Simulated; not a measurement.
# ThRh3, PBE: a self-consistent calculation at fixed positions

Program: an electronic-structure code (development build), plane waves with its own PAW datasets. The cell is a known structure type with other elements put in, at an estimated volume. It was generated, and needn't be a real material.

## Input

Lengths are in Å, energies in eV and positions fractional. Keys for the starting density, mixing and convergence are left out.

```yaml
crystal:
  lattice:
    - [4.22480304, 0.0, 0.0]
    - [0.0, 4.22480304, 0.0]
    - [0.0, 0.0, 4.22480304]
  atoms:
    - { symbol: Th, position: [0.0, 0.0, 0.0] }
    - { symbol: Rh, position: [0.0, 0.5, 0.5], spin: 1, spin_axis: [1.0, 0.0, 0.0] }
    - { symbol: Rh, position: [0.5, 0.0, 0.5], spin: 1, spin_axis: [-0.5, 0.86602, 0.0] }
    - { symbol: Rh, position: [0.5, 0.5, 0.0], spin: 1, spin_axis: [-0.49999, -0.86603, 0.0] }
kpoints:
  mp_grid: { grid: [4, 4, 4], shift: [0.5, 0.5, 0.5] }
magnetization:
  noncollinear: true
  spin_orbit: false
scf:
  occupations: { method: fermi_dirac, width: 0.023 }
hamiltonian:
  pseudopotentials: { kind: paw }
  xc: pbe
basis:
  ecutwfc: 420
```

## Result

- Free energy: -32444.7762 eV per cell, -8111.1941 eV per atom (its zero depends on the PAW datasets)
- Energy extrapolated to zero smearing: -32444.7704 eV per cell
- Valence electrons: 63
- k-points at the start of the run: 8
- Spin: spinor wavefunctions
- Total spin moment of the cell: about (0.6, -1.1, 0.0) μB

Electrons near each atom are the smooth valence density's integral over a sphere (radii in Å: Th 1.40, Rh 1.40). The spheres may overlap, only waves up to 11 Å⁻¹ are summed, and the values aren't ionic charges. The spin moments are the program's own, under a smooth weight round each atom that overlaps its neighbours', so an atom can show some of a neighbour's spin and they needn't add up to the total.

| Atom | Electrons | Spin moment (x, y, z), μB |
|---|---|---|
| Th 1 | 8.71 | 0.03, -0.05, 0.00 |
| Rh 2 | 16.16 | 0.12, -0.24, 0.00 |
| Rh 3 | 16.16 | 0.12, -0.24, 0.00 |
| Rh 4 | 16.16 | 0.12, -0.24, 0.00 |

Long-wave Fourier components of the smooth valence density, as its integral over the cell times exp(-iG·r), in electrons:

| h k l | d, Å | Re | Im |
|---|---|---|---|
| 0 0 1 | 4.225 | -6.77 | 0.00 |
| 0 1 0 | 4.225 | -6.77 | 0.00 |
| 1 0 0 | 4.225 | -6.77 | 0.00 |
| 0 1 1 | 2.987 | -6.86 | 0.00 |
| 0 1 -1 | 2.987 | -6.86 | 0.00 |
| 1 0 1 | 2.987 | -6.86 | 0.00 |
| 1 0 -1 | 2.987 | -6.86 | 0.00 |
| 1 1 0 | 2.987 | -6.86 | 0.00 |
| 1 -1 0 | 2.987 | -6.86 | 0.00 |
| 1 1 1 | 2.439 | 28.3 | 0.00 |
| 1 1 -1 | 2.439 | 28.3 | 0.00 |
| 1 -1 1 | 2.439 | 28.3 | 0.00 |
| 1 -1 -1 | 2.439 | 28.3 | 0.00 |
| 0 0 2 | 2.112 | 23.0 | 0.00 |

This state isn't known to be the ground state.
